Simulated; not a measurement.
# Si15C16, r2SCAN: a self-consistent calculation at fixed positions

Program: an electronic-structure code (development build), plane waves with its own PAW datasets. The cell is a slab in vacuum. It was generated, and needn't be a real material. It carries a charge of -1 e.

## Input

Lengths are in Å, energies in eV and positions fractional. Keys for the starting density, mixing and convergence are left out.

```yaml
crystal:
  lattice:
    - [12.36477895, 0.0, 0.0]
    - [-6.18238947, 10.70821268, 0.0]
    - [0.0, 0.0, 12.0]
  atoms:
    - { symbol: Si, position: [0.0, 0.25, 0.5] }
    - { symbol: Si, position: [0.0, 0.5, 0.5] }
    - { symbol: Si, position: [0.0, 0.75, 0.5] }
    - { symbol: Si, position: [0.25, 0.0, 0.5] }
    - { symbol: Si, position: [0.25, 0.25, 0.5] }
    - { symbol: Si, position: [0.25, 0.5, 0.5] }
    - { symbol: Si, position: [0.25, 0.75, 0.5] }
    - { symbol: Si, position: [0.5, 0.0, 0.5] }
    - { symbol: Si, position: [0.5, 0.25, 0.5] }
    - { symbol: Si, position: [0.5, 0.5, 0.5] }
    - { symbol: Si, position: [0.5, 0.75, 0.5] }
    - { symbol: Si, position: [0.75, 0.0, 0.5] }
    - { symbol: Si, position: [0.75, 0.25, 0.5] }
    - { symbol: Si, position: [0.75, 0.5, 0.5] }
    - { symbol: Si, position: [0.75, 0.75, 0.5] }
    - { symbol: C, position: [0.086546996, 0.173093992, 0.5], spin: 1.0 }
    - { symbol: C, position: [0.083333333, 0.416666667, 0.5] }
    - { symbol: C, position: [0.083333333, 0.666666667, 0.5] }
    - { symbol: C, position: [0.086546996, 0.913453004, 0.5], spin: 1.0 }
    - { symbol: C, position: [0.333333333, 0.166666667, 0.5] }
    - { symbol: C, position: [0.333333333, 0.416666667, 0.5] }
    - { symbol: C, position: [0.333333333, 0.666666667, 0.5] }
    - { symbol: C, position: [0.333333333, 0.916666667, 0.5] }
    - { symbol: C, position: [0.583333333, 0.166666667, 0.5] }
    - { symbol: C, position: [0.583333333, 0.416666667, 0.5] }
    - { symbol: C, position: [0.583333333, 0.666666667, 0.5] }
    - { symbol: C, position: [0.583333333, 0.916666667, 0.5] }
    - { symbol: C, position: [0.833333333, 0.166666667, 0.5] }
    - { symbol: C, position: [0.833333333, 0.416666667, 0.5] }
    - { symbol: C, position: [0.833333333, 0.666666667, 0.5] }
    - { symbol: C, position: [0.826906008, 0.913453004, 0.5], spin: 1.0 }
kpoints:
  mp_grid: { grid: [2, 2, 1], shift: [0.0, 0.0, 0.0] }
magnetization:
  spin_polarized: true
scf:
  occupations: { method: fermi_dirac }
hamiltonian:
  pseudopotentials: { kind: paw }
  xc: r2scan
basis:
  ecutwfc: 500
total_charge: -1
```

## Result

- Free energy: -13597.2702 eV per cell, -438.6216 eV per atom (its zero depends on the PAW datasets)
- Energy extrapolated to zero smearing: -13597.2676 eV per cell
- Valence electrons: 125
- k-points at the start of the run: 4 (the crystal's symmetry wasn't imposed)
- Spin: collinear
- Total spin moment of the cell: about 1.0 μB

Electrons near each atom are the smooth valence density's integral over a sphere (radii in Å: Si 1.40, C 1.06). The spheres may overlap, only waves up to 11 Å⁻¹ are summed, and the values aren't ionic charges. The spin moments are the program's own, from other spheres that don't overlap.

| Atom | Electrons | Spin moment, μB |
|---|---|---|
| Si 1 | 4.49 | 0.00 |
| Si 2 | 4.43 | 0.00 |
| Si 3 | 4.49 | 0.00 |
| Si 4 | 4.49 | 0.00 |
| Si 5 | 4.49 | 0.00 |
| Si 6 | 4.43 | 0.00 |
| Si 7 | 4.43 | 0.00 |
| Si 8 | 4.43 | 0.00 |
| Si 9 | 4.44 | 0.00 |
| Si 10 | 4.43 | 0.01 |
| Si 11 | 4.43 | 0.00 |
| Si 12 | 4.49 | 0.00 |
| Si 13 | 4.44 | 0.00 |
| Si 14 | 4.44 | 0.00 |
| Si 15 | 4.49 | 0.00 |
| C 16 | 3.87 | 0.44 |
| C 17 | 4.23 | 0.02 |
| C 18 | 4.23 | -0.02 |
| C 19 | 3.85 | -0.40 |
| C 20 | 4.23 | 0.00 |
| C 21 | 4.23 | 0.03 |
| C 22 | 4.23 | 0.00 |
| C 23 | 4.23 | -0.02 |
| C 24 | 4.23 | 0.00 |
| C 25 | 4.23 | 0.00 |
| C 26 | 4.23 | 0.03 |
| C 27 | 4.23 | 0.02 |
| C 28 | 4.23 | 0.00 |
| C 29 | 4.23 | 0.00 |
| C 30 | 4.23 | 0.00 |
| C 31 | 3.87 | 0.44 |

Long-wave Fourier components of the smooth valence density, as the integral over the cell of the density times exp(-iG·r), in electrons:

| h k l | d, Å | Re | Im |
|---|---|---|---|
| 0 0 1 | 12.000 | -118 | 0.00 |
| 1 0 0 | 10.708 | -3.62 | -0.06 |
| 0 1 0 | 10.708 | -3.62 | 0.06 |
| 1 -1 0 | 10.708 | -3.61 | 0.07 |
| 1 0 1 | 7.990 | 3.42 | 0.05 |
| 1 0 -1 | 7.990 | 3.42 | 0.05 |
| 0 1 1 | 7.990 | 3.42 | -0.05 |
| 0 1 -1 | 7.990 | 3.42 | -0.05 |
| 1 -1 1 | 7.990 | 3.40 | -0.06 |
| 1 -1 -1 | 7.990 | 3.40 | -0.06 |
| 1 1 0 | 6.182 | -3.23 | 0.00 |
| 2 -1 0 | 6.182 | -3.22 | 0.00 |
| 1 -2 0 | 6.182 | -3.22 | 0.00 |
| 0 0 2 | 6.000 | 99.8 | 0.00 |

This state isn't known to be the ground state.
